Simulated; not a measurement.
# CdTlSe2, HSE06: a self-consistent calculation at fixed positions

Program: an electronic-structure code (development build), plane waves with its own PAW datasets. The cell is a known structure type with other elements put in, at an estimated volume. It was generated, and needn't be a real material.

## Input

Lengths are in Å, energies in eV and positions fractional. Keys for the starting density, mixing and convergence are left out.

```yaml
crystal:
  lattice:
    - [1.860324, 3.222173, 0.0]
    - [-1.860324, 3.222173, 0.0]
    - [0.0, 0.0, 6.951334]
  atoms:
    - { symbol: Cd, position: [0.0, 0.0, 0.0] }
    - { symbol: Tl, position: [0.0, 0.0, 0.5] }
    - { symbol: Se, position: [0.3333, 0.3334, 0.245] }
    - { symbol: Se, position: [0.6667, 0.6666, 0.755] }
kpoints:
  mp_grid: { grid: [3, 3, 2], shift: [0, 0, 0] }
magnetization:
  spin_polarized: false
scf:
  occupations: { method: gaussian, width: 0.2553 }
hamiltonian:
  pseudopotentials: { kind: paw }
  xc: hse06
basis:
  ecutwfc: 420
```

## Result

The hybrid ran on the mesh above. Its free energy and density were then corrected to a 6×6×3 mesh, by adding the change that a PBE run showed between the two meshes.

- Free energy: -30647.3858 eV per cell, -7661.8465 eV per atom (its zero depends on the PAW datasets)
- Valence electrons: 65
- k-points at the start of the run: 8
- Spin: not polarised

Electrons near each atom are the smooth valence density's integral over a sphere (radii in Å: Cd 1.40, Tl 1.40, Se 1.40). The spheres may overlap, only waves up to 11 Å⁻¹ are summed, and the values aren't ionic charges.

| Atom | Electrons |
|---|---|
| Cd 1 | 18.74 |
| Tl 2 | 11.37 |
| Se 3 | 15.18 |
| Se 4 | 15.18 |

Long-wave Fourier components of the smooth valence density, as its integral over the cell times exp(-iG·r), in electrons:

| h k l | d, Å | Re | Im |
|---|---|---|---|
| 0 0 1 | 6.951 | 7.94 | 0.00 |
| 0 0 2 | 3.476 | -1.22 | 0.00 |
| 0 1 0 | 3.222 | 10.1 | 0.00 |
| 1 0 0 | 3.222 | 10.1 | 0.00 |
| 1 1 0 | 3.222 | 10.1 | 0.00 |
| 0 1 1 | 2.923 | -12.4 | 0.00 |
| 0 1 -1 | 2.923 | 24.7 | 0.00 |
| 1 0 1 | 2.923 | -12.4 | 0.00 |
| 1 0 -1 | 2.923 | 24.7 | 0.00 |
| 1 1 1 | 2.923 | 24.7 | 0.00 |
| 1 1 -1 | 2.923 | -12.4 | 0.00 |
| 0 1 2 | 2.363 | 24.3 | 0.00 |
| 0 1 -2 | 2.363 | 26.3 | 0.00 |
| 1 0 2 | 2.363 | 24.3 | 0.00 |

This state isn't known to be the ground state.
